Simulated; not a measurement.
# Ni2O6Y2, PBE +U: a self-consistent calculation at fixed positions

Program: an electronic-structure code (development build), plane waves with its own PAW datasets. The cell is a known structure type with other elements put in, at an estimated volume. It was generated, and needn't be a real material.

## Input

Lengths are in Å, energies in eV and positions fractional. Keys for the starting density, mixing and convergence are left out.

```yaml
crystal:
  lattice:
    - [3.88811997, 0.0, 0.0]
    - [0.0, 3.88811997, 0.0]
    - [0.0, 0.0, 7.77623994]
  atoms:
    - { symbol: Ni, position: [0.0, 0.0, 0.0], spin: 3.0 }
    - { symbol: Ni, position: [0.0, 0.0, 0.5], spin: 3.0 }
    - { symbol: O, position: [0.5, 0.0, 0.0] }
    - { symbol: O, position: [0.5, 0.0, 0.5] }
    - { symbol: O, position: [0.0, 0.5, 0.0] }
    - { symbol: O, position: [0.0, 0.5, 0.5] }
    - { symbol: O, position: [0.0, 0.0, 0.25] }
    - { symbol: O, position: [0.0, 0.0, 0.75] }
    - { symbol: "Y", position: [0.5, 0.5, 0.25] }
    - { symbol: "Y", position: [0.5, 0.5, 0.75] }
kpoints:
  mp_grid: { grid: [5, 5, 3], shift: [0.0, 0.0, 0.5] }
magnetization:
  spin_polarized: true
scf:
  occupations: { method: fermi_dirac }
hamiltonian:
  pseudopotentials: { kind: paw }
  xc: pbe
  hubbard:
    projectors: all-electron-ortho-atomic
    sites: [{ species: Ni, l: d, u_eff: 6.23 }]
basis:
  ecutwfc: 420
```

## Result

- Free energy: -22781.0220 eV per cell, -2278.1022 eV per atom (its zero depends on the PAW datasets)
- Energy extrapolated to zero smearing: -22780.9898 eV per cell
- Valence electrons: 94
- k-points at the start of the run: 12
- Spin: collinear
- Total spin moment of the cell: about 2.0 μB

Electrons near each atom are the smooth valence density's integral over a sphere (radii in Å: Ni 1.38, O 0.95, Y 1.40). The spheres may overlap, only waves up to 11 Å⁻¹ are summed, and the values aren't ionic charges. The spin moments are the program's own, from other spheres that don't overlap.

| Atom | Electrons | Spin moment, μB |
|---|---|---|
| Ni 1 | 18.45 | 1.33 |
| Ni 2 | 18.45 | 1.33 |
| O 3 | 5.64 | -0.12 |
| O 4 | 5.64 | -0.12 |
| O 5 | 5.64 | -0.12 |
| O 6 | 5.64 | -0.12 |
| O 7 | 5.63 | -0.14 |
| O 8 | 5.63 | -0.14 |
| Y 9 | 8.51 | 0.01 |
| Y 10 | 8.51 | 0.01 |

Long-wave Fourier components of the smooth valence density, as the integral over the cell of the density times exp(-iG·r), in electrons:

| h k l | d, Å | Re | Im |
|---|---|---|---|
| 0 0 2 | 3.888 | 26.7 | 0.00 |
| 0 1 0 | 3.888 | 26.7 | 0.00 |
| 1 0 0 | 3.888 | 26.7 | 0.00 |
| 0 1 2 | 2.749 | 26.5 | 0.00 |
| 0 1 -2 | 2.749 | 26.5 | 0.00 |
| 1 0 2 | 2.749 | 26.5 | 0.00 |
| 1 0 -2 | 2.749 | 26.5 | 0.00 |
| 1 1 0 | 2.749 | 26.5 | 0.00 |
| 1 -1 0 | 2.749 | 26.5 | 0.00 |
| 1 1 2 | 2.245 | -5.13 | 0.00 |
| 1 1 -2 | 2.245 | -5.13 | 0.00 |
| 1 -1 2 | 2.245 | -5.13 | 0.00 |
| 1 -1 -2 | 2.245 | -5.13 | 0.00 |
| 0 0 4 | 1.944 | 42.9 | 0.00 |

This state isn't known to be the ground state.
